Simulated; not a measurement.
# Ag2Se6Ta2, PBE: a self-consistent calculation at fixed positions

Program: an electronic-structure code (development build), plane waves with its own PAW datasets. The cell is a known structure type with other elements put in, then strained and with its atoms displaced. It was generated, and needn't be a real material.

## Input

Lengths are in Å, energies in eV and positions fractional. Keys for the starting density, mixing and convergence are left out.

```yaml
crystal:
  lattice:
    - [3.454318, 0.033466, 0.029517]
    - [1.657456, -7.284844, 0.086257]
    - [-0.067757, 0.078802, -8.230289]
  atoms:
    - { symbol: Ag, position: [0.985034, 0.035356, 0.74144] }
    - { symbol: Ag, position: [0.962049, 0.008987, 0.250608] }
    - { symbol: Se, position: [0.935604, 0.208147, 0.037099] }
    - { symbol: Se, position: [0.111122, 0.788087, 0.499511] }
    - { symbol: Se, position: [0.676683, 0.638355, 0.827696] }
    - { symbol: Se, position: [0.325339, 0.357716, 0.327332] }
    - { symbol: Ta, position: [0.289627, 0.441645, 0.008821] }
    - { symbol: Ta, position: [0.769005, 0.515126, 0.502811] }
    - { symbol: Se, position: [0.676802, 0.676395, 0.181119] }
    - { symbol: Se, position: [0.362049, 0.349281, 0.694763] }
kpoints:
  mp_grid: { grid: [5, 3, 3], shift: [0.5, 0.5, 0.0] }
magnetization:
  spin_polarized: false
scf:
  occupations: { method: fermi_dirac }
  lower_state_search: "off"
hamiltonian:
  pseudopotentials: { kind: paw }
  xc: pbe
basis:
  ecutwfc: 420
```

## Result

- Free energy: -67863.5013 eV per cell, -6786.3501 eV per atom (its zero depends on the PAW datasets)
- Energy extrapolated to zero smearing: -67863.4708 eV per cell
- Valence electrons: 160
- k-points at the start of the run: 23
- Spin: not polarised

Electrons near each atom are the smooth valence density's integral over a sphere (radii in Å: Ag 1.40, Se 1.40, Ta 1.40). The spheres may overlap, only waves up to 11 Å⁻¹ are summed, and the values aren't ionic charges.

| Atom | Electrons |
|---|---|
| Ag 1 | 17.93 |
| Ag 2 | 18.12 |
| Se 3 | 15.51 |
| Se 4 | 15.14 |
| Se 5 | 15.05 |
| Se 6 | 15.30 |
| Ta 7 | 11.34 |
| Ta 8 | 11.28 |
| Se 9 | 15.01 |
| Se 10 | 15.20 |

Long-wave Fourier components of the smooth valence density, as its integral over the cell times exp(-iG·r), in electrons:

| h k l | d, Å | Re | Im |
|---|---|---|---|
| 0 0 1 | 8.228 | -0.22 | -3.51 |
| 0 1 0 | 7.300 | -13.9 | -6.71 |
| 0 1 -1 | 5.514 | -2.43 | -8.88 |
| 0 1 1 | 5.408 | 2.30 | -15.0 |
| 0 0 2 | 4.114 | -20.9 | -5.20 |
| 0 2 0 | 3.650 | 3.55 | -2.72 |
| 0 1 -2 | 3.615 | -16.0 | 9.64 |
| 0 1 2 | 3.554 | -23.3 | -1.95 |
| 1 0 0 | 3.376 | 22.3 | 3.35 |
| 0 2 -1 | 3.361 | -7.96 | -27.0 |
| 1 1 0 | 3.346 | 21.7 | 0.57 |
| 0 2 1 | 3.312 | 1.28 | -18.3 |
| 1 0 -1 | 3.136 | -3.14 | 18.5 |
| 1 1 -1 | 3.123 | -6.47 | -20.8 |

This state isn't known to be the ground state.
